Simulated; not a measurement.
# Cd4P6Br2, r2SCAN: a self-consistent calculation at fixed positions

Program: an electronic-structure code (development build), plane waves with its own PAW datasets. The cell is a slab in vacuum. It was generated, and needn't be a real material.

## Input

Lengths are in Å, energies in eV and positions fractional. Keys for the starting density, mixing and convergence are left out.

```yaml
crystal:
  lattice:
    - [13.648733, 0.0, 0.0]
    - [0.932677, -6.16095, 0.0]
    - [0.0, 0.0, 19.55983526]
  atoms:
    - { symbol: Cd, position: [0.679587, 0.865678, 0.55858332] }
    - { symbol: Cd, position: [0.288854, 0.162145, 0.50584317] }
    - { symbol: Cd, position: [0.856989, 0.365723, 0.44325085] }
    - { symbol: Cd, position: [0.07959, 0.669603, 0.56543601] }
    - { symbol: P, position: [0.60441, 0.087864, 0.45114837] }
    - { symbol: P, position: [0.129869, 0.174582, 0.43975076] }
    - { symbol: P, position: [0.720131, 0.467069, 0.53751288] }
    - { symbol: P, position: [0.447525, 0.04666, 0.43456399] }
    - { symbol: P, position: [0.009276, 0.346364, 0.50421534] }
    - { symbol: P, position: [0.53718, 0.43122, 0.48874918] }
    - { symbol: Br, position: [0.86731, 0.877532, 0.44029153] }
    - { symbol: Br, position: [0.272234, 0.629239, 0.48745024] }
kpoints:
  mp_grid: { grid: [2, 3, 1], shift: [0.0, 0.0, 0.0] }
magnetization:
  spin_polarized: false
scf:
  occupations: { method: fermi_dirac, width: 0.0948 }
  lower_state_search: "off"
hamiltonian:
  pseudopotentials: { kind: paw }
  xc: r2scan
efield:
  axis: 3
  dipole_correction: true
  amplitude: 0.186
basis:
  ecutwfc: 500
```

## Result

- Free energy: -43206.9031 eV per cell, -3600.5753 eV per atom (its zero depends on the PAW datasets)
- Energy extrapolated to zero smearing: -43206.7795 eV per cell
- Valence electrons: 124
- k-points at the start of the run: 4
- Spin: not polarised

Electrons near each atom are the smooth valence density's integral over a sphere (radii in Å: Cd 1.40, P 1.39, Br 1.40). The spheres may overlap, only waves up to 11 Å⁻¹ are summed, and the values aren't ionic charges.

| Atom | Electrons |
|---|---|
| Cd 1 | 18.62 |
| Cd 2 | 18.66 |
| Cd 3 | 18.66 |
| Cd 4 | 18.54 |
| P 5 | 4.42 |
| P 6 | 4.24 |
| P 7 | 4.16 |
| P 8 | 4.24 |
| P 9 | 4.43 |
| P 10 | 4.02 |
| Br 11 | 6.01 |
| Br 12 | 6.01 |

Long-wave Fourier components of the smooth valence density, as its integral over the cell times exp(-iG·r), in electrons:

| h k l | d, Å | Re | Im |
|---|---|---|---|
| 0 0 1 | 19.560 | -116 | 1.24 |
| 1 0 0 | 13.495 | 14.0 | 6.30 |
| 1 0 1 | 11.108 | -9.73 | -4.85 |
| 1 0 -1 | 11.108 | -14.9 | -4.49 |
| 0 0 2 | 9.780 | 95.0 | -2.62 |
| 1 0 2 | 7.919 | 3.05 | 0.77 |
| 1 0 -2 | 7.919 | 12.5 | -0.49 |
| 2 0 0 | 6.747 | -20.2 | -4.75 |
| 0 0 3 | 6.520 | -65.6 | 4.03 |
| 2 0 1 | 6.379 | 37.6 | 2.44 |
| 2 0 -1 | 6.379 | 2.37 | 4.94 |
| 0 1 0 | 6.161 | 0.03 | -3.49 |
| 1 1 0 | 5.951 | -30.0 | 2.86 |
| 0 1 1 | 5.876 | -15.1 | 4.61 |

This state isn't known to be the ground state.
